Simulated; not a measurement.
# Zr2Se2Si2, PBE: a self-consistent calculation at fixed positions

Program: an electronic-structure code (development build), plane waves with its own PAW datasets. The cell is a known structure type with other elements put in, then strained and with its atoms displaced. It was generated, and needn't be a real material.

## Input

Lengths are in Å, energies in eV and positions fractional. Keys for the starting density, mixing and convergence are left out.

```yaml
crystal:
  lattice:
    - [3.709381, 0.000748, 0.088011]
    - [0.000748, 3.775849, 0.070104]
    - [0.196423, 0.156458, 8.350921]
  atoms:
    - { symbol: Zr, position: [0.011198, 0.498639, 0.262733] }
    - { symbol: Zr, position: [0.48179, 0.987664, 0.733061] }
    - { symbol: Se, position: [0.987874, 0.507639, 0.616866] }
    - { symbol: Se, position: [0.478942, 0.007384, 0.393765] }
    - { symbol: Si, position: [0.990787, 0.014891, 0.012886] }
    - { symbol: Si, position: [0.522561, 0.515263, 0.996328] }
kpoints:
  mp_grid: { grid: [5, 5, 2], shift: [0.0, 0.5, 0.0] }
magnetization:
  spin_polarized: false
scf:
  occupations: { method: fermi_dirac }
  lower_state_search: "off"
hamiltonian:
  pseudopotentials: { kind: paw }
  xc: pbe
basis:
  ecutwfc: 420
```

## Result

- Free energy: -20583.5018 eV per cell, -3430.5836 eV per atom (its zero depends on the PAW datasets)
- Energy extrapolated to zero smearing: -20583.4860 eV per cell
- Valence electrons: 64
- k-points at the start of the run: 26
- Spin: not polarised

Electrons near each atom are the smooth valence density's integral over a sphere (radii in Å: Zr 1.40, Se 1.40, Si 1.40). The spheres may overlap, only waves up to 11 Å⁻¹ are summed, and the values aren't ionic charges.

| Atom | Electrons |
|---|---|
| Zr 1 | 9.96 |
| Zr 2 | 9.96 |
| Se 3 | 15.17 |
| Se 4 | 15.15 |
| Si 5 | 3.37 |
| Si 6 | 3.37 |

Long-wave Fourier components of the smooth valence density, as the integral over the cell of the density times exp(-iG·r), in electrons:

| h k l | d, Å | Re | Im |
|---|---|---|---|
| 0 0 1 | 8.340 | -18.2 | 0.54 |
| 0 0 2 | 4.170 | -7.26 | -0.94 |
| 0 1 0 | 3.774 | -0.03 | 0.55 |
| 1 0 0 | 3.706 | 0.12 | -1.70 |
| 0 1 1 | 3.487 | -2.05 | -1.80 |
| 1 0 1 | 3.448 | -0.64 | 2.44 |
| 0 1 -1 | 3.391 | 0.63 | 1.91 |
| 1 0 -1 | 3.329 | 1.89 | -0.76 |
| 0 1 2 | 2.852 | 2.50 | 18.1 |
| 1 0 2 | 2.837 | 0.65 | -17.8 |
| 0 0 3 | 2.780 | 14.8 | -1.08 |
| 0 1 -2 | 2.748 | 0.38 | -18.5 |
| 1 0 -2 | 2.707 | -3.42 | 19.0 |
| 1 -1 0 | 2.646 | -28.3 | -2.71 |

This state isn't known to be the ground state.
